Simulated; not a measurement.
# Yb2Sn6, PBE +U: a self-consistent calculation at fixed positions

Program: an electronic-structure code (development build), plane waves with its own PAW datasets. The cell matches entry 1541117 of the Crystallography Open Database, at 1.026 times its volume per atom.

## Input

Lengths are in Å, energies in eV and positions fractional. Keys for the starting density, mixing and convergence are left out.

```yaml
crystal:
  lattice:
    - [4.90325504, 4.90325504, 0.0]
    - [4.90325504, -4.90325504, 0.0]
    - [0.0, 0.0, 4.90325504]
  atoms:
    - { symbol: Yb, position: [0.0, 0.0, 0.0], spin: 1.0 }
    - { symbol: Yb, position: [0.5, 0.5, 0.0], spin: 1.0 }
    - { symbol: Sn, position: [0.25, 0.75, 0.5] }
    - { symbol: Sn, position: [0.75, 0.25, 0.5] }
    - { symbol: Sn, position: [0.25, 0.25, 0.5] }
    - { symbol: Sn, position: [0.75, 0.75, 0.5] }
    - { symbol: Sn, position: [0.0, 0.5, 0.0] }
    - { symbol: Sn, position: [0.5, 0.0, 0.0] }
kpoints:
  mp_grid: { grid: [3, 3, 4], shift: [0.0, 0.0, 0.5] }
magnetization:
  spin_polarized: true
scf:
  occupations: { method: cold, width: 0.0673 }
hamiltonian:
  pseudopotentials: { kind: paw }
  xc: pbe
  hubbard:
    projectors: all-electron-ortho-atomic
    sites: [{ species: Yb, l: f, u: 4.27, j: 0.76 }]
basis:
  ecutwfc: 420
```

## Result

- Free energy: -63737.7943 eV per cell, -7967.2243 eV per atom (its zero depends on the PAW datasets)
- Energy extrapolated to zero smearing: -63737.7927 eV per cell
- Valence electrons: 132
- k-points at the start of the run: 6
- Spin: collinear, with every site's spin moment under 0.01 μB

Electrons near each atom are the smooth valence density's integral over a sphere (radii in Å: Yb 1.40, Sn 1.40). The spheres may overlap, only waves up to 11 Å⁻¹ are summed, and the values aren't ionic charges.

| Atom | Electrons |
|---|---|
| Yb 1 | 22.03 |
| Yb 2 | 22.03 |
| Sn 3 | 12.12 |
| Sn 4 | 12.12 |
| Sn 5 | 12.12 |
| Sn 6 | 12.12 |
| Sn 7 | 12.12 |
| Sn 8 | 12.12 |

Long-wave Fourier components of the smooth valence density, as its integral over the cell times exp(-iG·r), in electrons:

| h k l | d, Å | Re | Im |
|---|---|---|---|
| 0 0 1 | 4.903 | 18.4 | 0.00 |
| 1 1 0 | 4.903 | 18.4 | 0.00 |
| 1 -1 0 | 4.903 | 18.4 | 0.00 |
| 0 2 0 | 3.467 | 17.2 | 0.00 |
| 1 1 1 | 3.467 | 17.3 | 0.00 |
| 1 1 -1 | 3.467 | 17.3 | 0.00 |
| 1 -1 1 | 3.467 | 17.3 | 0.00 |
| 1 -1 -1 | 3.467 | 17.3 | 0.00 |
| 2 0 0 | 3.467 | 17.2 | 0.00 |
| 0 2 1 | 2.831 | 78.0 | 0.00 |
| 0 2 -1 | 2.831 | 78.0 | 0.00 |
| 2 0 1 | 2.831 | 78.0 | 0.00 |
| 2 0 -1 | 2.831 | 78.0 | 0.00 |
| 0 0 2 | 2.452 | 68.8 | 0.00 |

This state isn't known to be the ground state.
